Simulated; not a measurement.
# Ca2Al2F10Bi, PBE: a self-consistent calculation at fixed positions

Program: an electronic-structure code (development build), plane waves with its own PAW datasets. The cell is a crystal's, with a point defect. It was generated, and needn't be a real material.

## Input

Lengths are in Å, energies in eV and positions fractional. Keys for the starting density, mixing and convergence are left out.

```yaml
crystal:
  lattice:
    - [4.537825, 3.366234, -0.06518]
    - [4.604543, -3.458247, 0.043393]
    - [3.280776, 0.081587, -7.255068]
  atoms:
    - { symbol: Ca, position: [0.541002, 0.451176, 0.760089] }
    - { symbol: Ca, position: [0.429849, 0.494559, 0.290583] }
    - { symbol: Al, position: [0.996072, 0.000544, 0.008122] }
    - { symbol: Al, position: [0.005631, 0.017455, 0.504963] }
    - { symbol: F, position: [0.96553, 0.059073, 0.730639] }
    - { symbol: F, position: [0.041719, 0.962712, 0.248799] }
    - { symbol: F, position: [0.720643, 0.304127, 0.026955] }
    - { symbol: F, position: [0.725037, 0.257631, 0.473023] }
    - { symbol: F, position: [0.261865, 0.686742, 0.978463] }
    - { symbol: F, position: [0.271902, 0.714484, 0.523718] }
    - { symbol: F, position: [0.765854, 0.801418, 0.107027] }
    - { symbol: F, position: [0.227497, 0.237023, 0.390858] }
    - { symbol: F, position: [0.243693, 0.200911, 0.881748] }
    - { symbol: F, position: [0.828691, 0.750209, 0.622591] }
    - { symbol: Bi, position: [0.983588, 0.665181, 0.856337] }
kpoints:
  mp_grid: { grid: [4, 4, 3], shift: [0.0, 0.0, 0.0] }
magnetization:
  spin_polarized: false
scf:
  occupations: { method: fermi_dirac }
  lower_state_search: "off"
hamiltonian:
  pseudopotentials: { kind: paw }
  xc: pbe
basis:
  ecutwfc: 420
```

## Result

- Free energy: -25200.7480 eV per cell, -1680.0499 eV per atom (its zero depends on the PAW datasets)
- Energy extrapolated to zero smearing: -25200.6837 eV per cell
- Valence electrons: 111
- k-points at the start of the run: 26
- Spin: not polarised

Electrons near each atom are the smooth valence density's integral over a sphere (radii in Å: Ca 1.40, Al 1.40, F 0.96, Bi 1.40). The spheres may overlap, only waves up to 11 Å⁻¹ are summed, and the values aren't ionic charges.

| Atom | Electrons |
|---|---|
| Ca 1 | 8.48 |
| Ca 2 | 8.61 |
| Al 3 | 3.26 |
| Al 4 | 3.65 |
| F 5 | 6.81 |
| F 6 | 6.72 |
| F 7 | 6.72 |
| F 8 | 6.75 |
| F 9 | 6.76 |
| F 10 | 6.74 |
| F 11 | 6.79 |
| F 12 | 6.80 |
| F 13 | 6.74 |
| F 14 | 6.78 |
| Bi 15 | 13.18 |

Long-wave Fourier components of the smooth valence density, as its integral over the cell times exp(-iG·r), in electrons:

| h k l | d, Å | Re | Im |
|---|---|---|---|
| 0 0 1 | 7.245 | 6.06 | 11.0 |
| 0 1 0 | 5.357 | -7.65 | 6.31 |
| 1 0 0 | 5.196 | 14.0 | -1.32 |
| 1 0 1 | 4.936 | 1.02 | 12.4 |
| 0 1 1 | 4.913 | -9.40 | 1.75 |
| 1 1 1 | 4.502 | -9.84 | -0.97 |
| 1 1 0 | 4.159 | 22.6 | 14.8 |
| 0 1 -1 | 3.881 | 2.89 | 11.0 |
| 1 0 -1 | 3.749 | 8.28 | -5.92 |
| 0 0 2 | 3.622 | 1.40 | 11.6 |
| 1 1 2 | 3.558 | -2.32 | -5.91 |
| 1 0 2 | 3.468 | 18.9 | 2.17 |
| 1 -1 0 | 3.410 | 19.1 | -10.4 |
| 0 1 2 | 3.408 | 12.9 | -8.42 |

This state isn't known to be the ground state.
